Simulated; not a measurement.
# Ag2O4Fe2, PBE: a self-consistent calculation at fixed positions

Program: an electronic-structure code (development build), plane waves with its own PAW datasets. The cell matches entry 4331398 of the Crystallography Open Database, at 1.018 times its volume per atom.

## Input

Lengths are in Å, energies in eV and positions fractional. Keys for the starting density, mixing and convergence are left out.

```yaml
crystal:
  lattice:
    - [0.0, 1.7652131, 12.46816185]
    - [-1.52872392, -0.88261661, 12.46816185]
    - [1.52872392, -0.88261661, 12.46816185]
  atoms:
    - { symbol: Ag, position: [0.0, 0.0, 0.0] }
    - { symbol: Ag, position: [0.5, 0.5, 0.5] }
    - { symbol: O, position: [0.0556, 0.0556, 0.0556] }
    - { symbol: O, position: [0.5556, 0.5556, 0.5556] }
    - { symbol: O, position: [0.4444, 0.4444, 0.4444] }
    - { symbol: O, position: [0.9444, 0.9444, 0.9444] }
    - { symbol: Fe, position: [0.25, 0.25, 0.25], spin: 4.0 }
    - { symbol: Fe, position: [0.75, 0.75, 0.75], spin: -4.0 }
kpoints:
  mp_grid: { grid: [7, 7, 7], shift: [0.0, 0.0, 0.0] }
magnetization:
  spin_polarized: true
scf:
  occupations: { method: methfessel_paxton, width: 0.0403 }
hamiltonian:
  pseudopotentials: { kind: paw }
  xc: pbe
basis:
  ecutwfc: 420
```

## Result

- Free energy: -26408.0823 eV per cell, -3301.0103 eV per atom (its zero depends on the PAW datasets)
- Energy extrapolated to zero smearing: -26408.0825 eV per cell
- Valence electrons: 94
- k-points at the start of the run: 44
- Spin: collinear
- Total spin moment of the cell: about 0.0 μB

Electrons near each atom are the smooth valence density's integral over a sphere (radii in Å: Ag 1.40, O 0.95, Fe 1.40). The spheres may overlap, only waves up to 11 Å⁻¹ are summed, and the values aren't ionic charges. The spin moments are the program's own, from other spheres that don't overlap.

| Atom | Electrons | Spin moment, μB |
|---|---|---|
| Ag 1 | 18.10 | 0.00 |
| Ag 2 | 18.10 | 0.00 |
| O 3 | 5.68 | -0.32 |
| O 4 | 5.68 | 0.32 |
| O 5 | 5.68 | -0.32 |
| O 6 | 5.68 | 0.32 |
| Fe 7 | 15.70 | 3.76 |
| Fe 8 | 15.70 | -3.76 |

Long-wave Fourier components of the smooth valence density, as its integral over the cell times exp(-iG·r), in electrons:

| h k l | d, Å | Re | Im |
|---|---|---|---|
| 2 2 2 | 6.234 | -6.06 | 0.00 |
| 4 4 4 | 3.117 | 39.7 | 0.00 |
| 1 0 1 | 2.622 | 14.3 | 0.00 |
| 1 1 0 | 2.622 | 14.3 | 0.00 |
| 0 1 1 | 2.622 | 14.3 | 0.00 |
| 1 1 2 | 2.548 | 44.9 | 0.00 |
| 1 2 1 | 2.548 | 44.9 | 0.00 |
| 2 1 1 | 2.548 | 44.9 | 0.00 |
| 2 3 3 | 2.304 | 25.4 | 0.00 |
| 3 3 2 | 2.304 | 25.4 | 0.00 |
| 3 2 3 | 2.304 | 25.4 | 0.00 |
| 3 3 4 | 2.161 | -11.9 | 0.00 |
| 3 4 3 | 2.161 | -11.9 | 0.00 |
| 4 3 3 | 2.161 | -11.9 | 0.00 |

This state isn't known to be the ground state.
